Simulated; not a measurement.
# O8Ta2Na4Si2, a composed functional: a self-consistent calculation at fixed positions

Program: an electronic-structure code (development build), plane waves with its own PAW datasets. The cell is a known structure type with other elements put in, at an estimated volume. It was generated, and needn't be a real material.

## Input

Lengths are in Å, energies in eV and positions fractional. Keys for the starting density, mixing and convergence are left out.

```yaml
crystal:
  lattice:
    - [7.149826, 0.0, 0.0]
    - [0.0, 5.589401, 0.0]
    - [0.002803, 0.0, 5.361095]
  atoms:
    - { symbol: O, position: [0.71678, 0.60026, 0.43548] }
    - { symbol: O, position: [0.21678, 0.39974, 0.93548] }
    - { symbol: O, position: [0.27791, 0.71452, 0.31204] }
    - { symbol: O, position: [0.77791, 0.28548, 0.81204] }
    - { symbol: Ta, position: [0.0, 0.18612, 0.0] }
    - { symbol: Ta, position: [0.5, 0.81388, 0.5] }
    - { symbol: O, position: [0.93827, 0.21182, 0.36245] }
    - { symbol: O, position: [0.43827, 0.78818, 0.86245] }
    - { symbol: O, position: [0.55832, 0.15553, 0.42645] }
    - { symbol: O, position: [0.05832, 0.84447, 0.92645] }
    - { symbol: Na, position: [0.49469, 0.18565, 0.98922] }
    - { symbol: Na, position: [0.99469, 0.81435, 0.48922] }
    - { symbol: Na, position: [0.7499, 0.6718, 0.98468] }
    - { symbol: Na, position: [0.2499, 0.3282, 0.48468] }
    - { symbol: Si, position: [0.24768, 0.68748, 0.00561] }
    - { symbol: Si, position: [0.74768, 0.31252, 0.50561] }
kpoints:
  mp_grid: { grid: [3, 3, 4], shift: [0.0, 0.5, 0.0] }
magnetization:
  spin_polarized: false
scf:
  occupations: { method: fermi_dirac }
  lower_state_search: "off"
hamiltonian:
  pseudopotentials: { kind: paw }
  xc: { exchange: { rpw86: 0.81, rpbe: 0.19 }, correlation: lyp }
basis:
  ecutwfc: 420
```

## Result

- Free energy: -31829.2302 eV per cell, -1989.3269 eV per atom (its zero depends on the PAW datasets)
- Energy extrapolated to zero smearing: -31828.9652 eV per cell
- Valence electrons: 118
- k-points at the start of the run: 14
- Spin: not polarised

Electrons near each atom are the smooth valence density's integral over a sphere (radii in Å: O 0.95, Ta 1.40, Na 1.40, Si 1.40). The spheres may overlap, only waves up to 11 Å⁻¹ are summed, and the values aren't ionic charges.

| Atom | Electrons |
|---|---|
| O 1 | 5.87 |
| O 2 | 5.87 |
| O 3 | 5.89 |
| O 4 | 5.89 |
| Ta 5 | 11.71 |
| Ta 6 | 11.71 |
| O 7 | 5.87 |
| O 8 | 5.87 |
| O 9 | 5.86 |
| O 10 | 5.86 |
| Na 11 | 8.46 |
| Na 12 | 8.46 |
| Na 13 | 8.44 |
| Na 14 | 8.44 |
| Si 15 | 6.64 |
| Si 16 | 6.64 |

Long-wave Fourier components of the smooth valence density, as its integral over the cell times exp(-iG·r), in electrons:

| h k l | d, Å | Re | Im |
|---|---|---|---|
| 0 1 0 | 5.589 | 2.34 | 0.00 |
| 1 1 0 | 4.404 | 0.96 | -7.19 |
| 1 -1 0 | 4.404 | -0.96 | 7.19 |
| 1 0 1 | 4.290 | 5.72 | -2.34 |
| 1 0 -1 | 4.288 | 10.3 | 0.66 |
| 0 1 1 | 3.869 | 0.05 | -8.10 |
| 0 1 -1 | 3.869 | -0.05 | -8.10 |
| 2 0 0 | 3.575 | 8.68 | 0.53 |
| 1 1 1 | 3.403 | 2.98 | -2.51 |
| 1 -1 1 | 3.403 | 2.98 | -2.51 |
| 1 1 -1 | 3.402 | 0.59 | -1.14 |
| 1 -1 -1 | 3.402 | 0.59 | -1.14 |
| 2 1 0 | 3.012 | 31.4 | 0.73 |
| 2 -1 0 | 3.012 | 31.4 | 0.73 |

This state isn't known to be the ground state.
